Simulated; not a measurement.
# Co4B2O8, LDA: a self-consistent calculation at fixed positions

Program: an electronic-structure code (development build), plane waves with its own PAW datasets. The cell is a known structure type with other elements put in, at an estimated volume. It was generated, and needn't be a real material.

## Input

Lengths are in Å, energies in eV and positions fractional. Keys for the starting density, mixing and convergence are left out.

```yaml
crystal:
  lattice:
    - [0.0, 3.94734309, 3.94734309]
    - [3.94734309, 0.0, 3.94734309]
    - [3.94734309, 3.94734309, 0.0]
  atoms:
    - { symbol: Co, position: [0.625, 0.625, 0.625] }
    - { symbol: Co, position: [0.125, 0.625, 0.625] }
    - { symbol: Co, position: [0.625, 0.625, 0.125] }
    - { symbol: Co, position: [0.625, 0.125, 0.625] }
    - { symbol: B, position: [0.0, 0.0, 0.0] }
    - { symbol: B, position: [0.25, 0.25, 0.25] }
    - { symbol: O, position: [0.3657, 0.3657, 0.3657] }
    - { symbol: O, position: [0.3471, 0.8843, 0.8843] }
    - { symbol: O, position: [0.3657, 0.3657, 0.9029] }
    - { symbol: O, position: [0.8843, 0.3471, 0.8843] }
    - { symbol: O, position: [0.9029, 0.3657, 0.3657] }
    - { symbol: O, position: [0.8843, 0.8843, 0.8843] }
    - { symbol: O, position: [0.3657, 0.9029, 0.3657] }
    - { symbol: O, position: [0.8843, 0.8843, 0.3471] }
kpoints:
  mp_grid: { grid: [4, 4, 4], shift: [0.0, 0.0, 0.0] }
magnetization:
  spin_polarized: false
scf:
  occupations: { method: fermi_dirac }
  lower_state_search: "off"
hamiltonian:
  pseudopotentials: { kind: paw }
  xc: lda
basis:
  ecutwfc: 420
```

## Result

- Free energy: -24988.3153 eV per cell, -1784.8797 eV per atom (its zero depends on the PAW datasets)
- Energy extrapolated to zero smearing: -24988.0816 eV per cell
- Valence electrons: 122
- k-points at the start of the run: 8
- Spin: not polarised

Electrons near each atom are the smooth valence density's integral over a sphere (radii in Å: Co 1.39, B 1.15, O 0.95). The spheres may overlap, only waves up to 11 Å⁻¹ are summed, and the values aren't ionic charges.

| Atom | Electrons |
|---|---|
| Co 1 | 16.94 |
| Co 2 | 16.94 |
| Co 3 | 16.94 |
| Co 4 | 16.94 |
| B 5 | 3.75 |
| B 6 | 3.75 |
| O 7 | 5.67 |
| O 8 | 5.67 |
| O 9 | 5.67 |
| O 10 | 5.67 |
| O 11 | 5.67 |
| O 12 | 5.67 |
| O 13 | 5.67 |
| O 14 | 5.67 |

Long-wave Fourier components of the smooth valence density, as its integral over the cell times exp(-iG·r), in electrons:

| h k l | d, Å | Re | Im |
|---|---|---|---|
| 0 1 0 | 4.558 | -16.2 | 16.2 |
| 1 0 0 | 4.558 | -16.2 | 16.2 |
| 0 0 1 | 4.558 | -16.2 | 16.2 |
| 1 1 1 | 4.558 | -16.2 | -16.2 |
| 1 -1 0 | 2.791 | 2.38 | 0.00 |
| 0 1 -1 | 2.791 | 2.38 | 0.00 |
| 1 0 -1 | 2.791 | 2.38 | 0.00 |
| 1 2 1 | 2.791 | 2.38 | 0.00 |
| 2 1 1 | 2.791 | 2.38 | 0.00 |
| 1 1 2 | 2.791 | 2.38 | 0.00 |
| 0 2 1 | 2.380 | 16.8 | 16.8 |
| 1 -1 1 | 2.380 | 16.8 | -16.8 |
| 1 -1 -1 | 2.380 | 16.8 | 16.8 |
| 2 0 1 | 2.380 | 16.8 | 16.8 |

This state isn't known to be the ground state.
